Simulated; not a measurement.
# Pd12Lu4B4, r2SCAN: a self-consistent calculation at fixed positions

Program: an electronic-structure code (development build), plane waves with its own PAW datasets. The cell is a slab in vacuum. It was generated, and needn't be a real material.

## Input

Lengths are in Å, energies in eV and positions fractional. Keys for the starting density, mixing and convergence are left out.

```yaml
crystal:
  lattice:
    - [4.086377, 0.0, 0.0]
    - [-0.040675, -4.111946, 0.0]
    - [0.0, 0.0, 24.04705]
  atoms:
    - { symbol: Pd, position: [0.488862, 0.495506, 0.127492] }
    - { symbol: Pd, position: [0.498406, 0.538099, 0.295948] }
    - { symbol: Pd, position: [0.483669, 0.534205, 0.468269] }
    - { symbol: Pd, position: [0.496239, 0.550495, 0.642004] }
    - { symbol: Pd, position: [0.497588, 0.980237, 0.047428] }
    - { symbol: Pd, position: [0.492359, 0.020673, 0.211278] }
    - { symbol: Pd, position: [0.493974, 0.02681, 0.385935] }
    - { symbol: Pd, position: [0.474068, 0.037754, 0.551939] }
    - { symbol: Pd, position: [0.014216, 0.50781, 0.042849] }
    - { symbol: Pd, position: [0.96979, 0.512158, 0.213809] }
    - { symbol: Pd, position: [0.990981, 0.534372, 0.381394] }
    - { symbol: Pd, position: [0.986878, 0.545852, 0.554751] }
    - { symbol: Lu, position: [0.993675, 0.005809, 0.127238] }
    - { symbol: Lu, position: [0.990591, 0.00626, 0.299323] }
    - { symbol: Lu, position: [0.961932, 0.024244, 0.469023] }
    - { symbol: Lu, position: [0.993452, 0.069615, 0.638222] }
    - { symbol: B, position: [0.493, 0.505261, 0.039947] }
    - { symbol: B, position: [0.495938, 0.521071, 0.214549] }
    - { symbol: B, position: [0.498539, 0.549022, 0.379964] }
    - { symbol: B, position: [0.472624, 0.534993, 0.557172] }
kpoints:
  mp_grid: { grid: [5, 5, 1], shift: [0.5, 0.5, 0.0] }
magnetization:
  spin_polarized: false
scf:
  occupations: { method: cold, width: 0.184 }
  lower_state_search: "off"
hamiltonian:
  pseudopotentials: { kind: paw }
  xc: r2scan
basis:
  ecutwfc: 500
```

## Result

- Free energy: -143437.7828 eV per cell, -7171.8891 eV per atom (its zero depends on the PAW datasets)
- Energy extrapolated to zero smearing: -143437.7855 eV per cell
- Valence electrons: 328
- k-points at the start of the run: 13
- Spin: not polarised

Electrons near each atom are the smooth valence density's integral over a sphere (radii in Å: Pd 1.40, Lu 1.40, B 1.15). The spheres may overlap, only waves up to 11 Å⁻¹ are summed, and the values aren't ionic charges.

| Atom | Electrons |
|---|---|
| Pd 1 | 17.74 |
| Pd 2 | 17.89 |
| Pd 3 | 17.69 |
| Pd 4 | 17.49 |
| Pd 5 | 17.62 |
| Pd 6 | 17.78 |
| Pd 7 | 17.78 |
| Pd 8 | 17.77 |
| Pd 9 | 17.59 |
| Pd 10 | 17.82 |
| Pd 11 | 17.79 |
| Pd 12 | 17.80 |
| Lu 13 | 22.99 |
| Lu 14 | 22.95 |
| Lu 15 | 22.97 |
| Lu 16 | 22.80 |
| B 17 | 3.28 |
| B 18 | 3.66 |
| B 19 | 3.54 |
| B 20 | 3.50 |

Long-wave Fourier components of the smooth valence density, as its integral over the cell times exp(-iG·r), in electrons:

| h k l | d, Å | Re | Im |
|---|---|---|---|
| 0 0 1 | 24.047 | -71.1 | -108 |
| 0 0 2 | 12.024 | 27.0 | -66.2 |
| 0 0 3 | 8.016 | 6.22 | -3.09 |
| 0 0 4 | 6.012 | -23.9 | -22.1 |
| 0 0 5 | 4.809 | -1.59 | -35.3 |
| 0 1 0 | 4.112 | 14.9 | 1.88 |
| 1 0 0 | 4.086 | 14.6 | 3.77 |
| 0 1 1 | 4.053 | -1.46 | -3.57 |
| 0 1 -1 | 4.053 | -12.1 | 6.64 |
| 1 0 1 | 4.028 | -2.91 | -6.75 |
| 1 0 -1 | 4.028 | -9.35 | -0.92 |
| 0 0 6 | 4.008 | 10.7 | 12.2 |
| 0 1 2 | 3.891 | -5.52 | -2.26 |
| 0 1 -2 | 3.891 | 6.01 | 5.20 |

This state isn't known to be the ground state.
